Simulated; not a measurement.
# CrN, ωPBEh: a self-consistent calculation at fixed positions

Program: an electronic-structure code (development build), plane waves with its own PAW datasets. The cell matches entry 1010974 of the Crystallography Open Database, at 1.046 times its volume per atom.

## Input

Lengths are in Å, energies in eV and positions fractional. Keys for the starting density, mixing and convergence are left out.

```yaml
crystal:
  lattice:
    - [0.0, 2.10349, 2.10349]
    - [2.10349, 0.0, 2.10349]
    - [2.10349, 2.10349, 0.0]
  atoms:
    - { symbol: Cr, position: [0.0, 0.0, 0.0], spin: 3.0 }
    - { symbol: "N", position: [0.5, 0.5, 0.5] }
kpoints:
  mp_grid: { grid: [5, 5, 5], shift: [0, 0, 0] }
magnetization:
  spin_polarized: true
scf:
  occupations: { method: fermi_dirac }
hamiltonian:
  pseudopotentials: { kind: paw }
  xc: wpbeh
basis:
  ecutwfc: 420
```

## Result

The hybrid ran on the mesh above. Its free energy and density were then corrected to a 7×7×7 mesh, by adding the change that a PBE run showed between the two meshes.

- Free energy: -3762.8264 eV per cell, -1881.4132 eV per atom (its zero depends on the PAW datasets)
- Valence electrons: 19
- k-points at the start of the run: 10
- Spin: collinear
- Total spin moment of the cell: about 3.0 μB

Electrons near each atom are the smooth valence density's integral over a sphere (radii in Å: Cr 1.40, N 1.02). The spheres may overlap, only waves up to 11 Å⁻¹ are summed, and the values aren't ionic charges. The spin moments are the program's own, from other spheres that don't overlap.

| Atom | Electrons | Spin moment, μB |
|---|---|---|
| Cr 1 | 13.79 | 2.54 |
| N 2 | 5.05 | 0.04 |

Long-wave Fourier components of the smooth valence density, as its integral over the cell times exp(-iG·r), in electrons:

| h k l | d, Å | Re | Im |
|---|---|---|---|
| 0 0 1 | 2.429 | 5.15 | 0.00 |
| 0 1 0 | 2.429 | 5.15 | 0.00 |
| 1 0 0 | 2.429 | 5.15 | 0.00 |
| 1 1 1 | 2.429 | 5.15 | 0.00 |
| 0 1 1 | 2.103 | 9.25 | 0.00 |
| 1 0 1 | 2.103 | 9.25 | 0.00 |
| 1 1 0 | 2.103 | 9.25 | 0.00 |
| 1 2 1 | 1.487 | 5.42 | 0.00 |
| 2 1 1 | 1.487 | 5.42 | 0.00 |
| 0 1 -1 | 1.487 | 5.42 | 0.00 |
| 1 0 -1 | 1.487 | 5.42 | 0.00 |
| 1 1 2 | 1.487 | 5.42 | 0.00 |
| 1 -1 0 | 1.487 | 5.42 | 0.00 |
| 0 1 2 | 1.268 | 2.68 | 0.00 |

This state isn't known to be the ground state. A hybrid can settle in a wrong state on a partly filled d or f shell, so these values are doubtful.
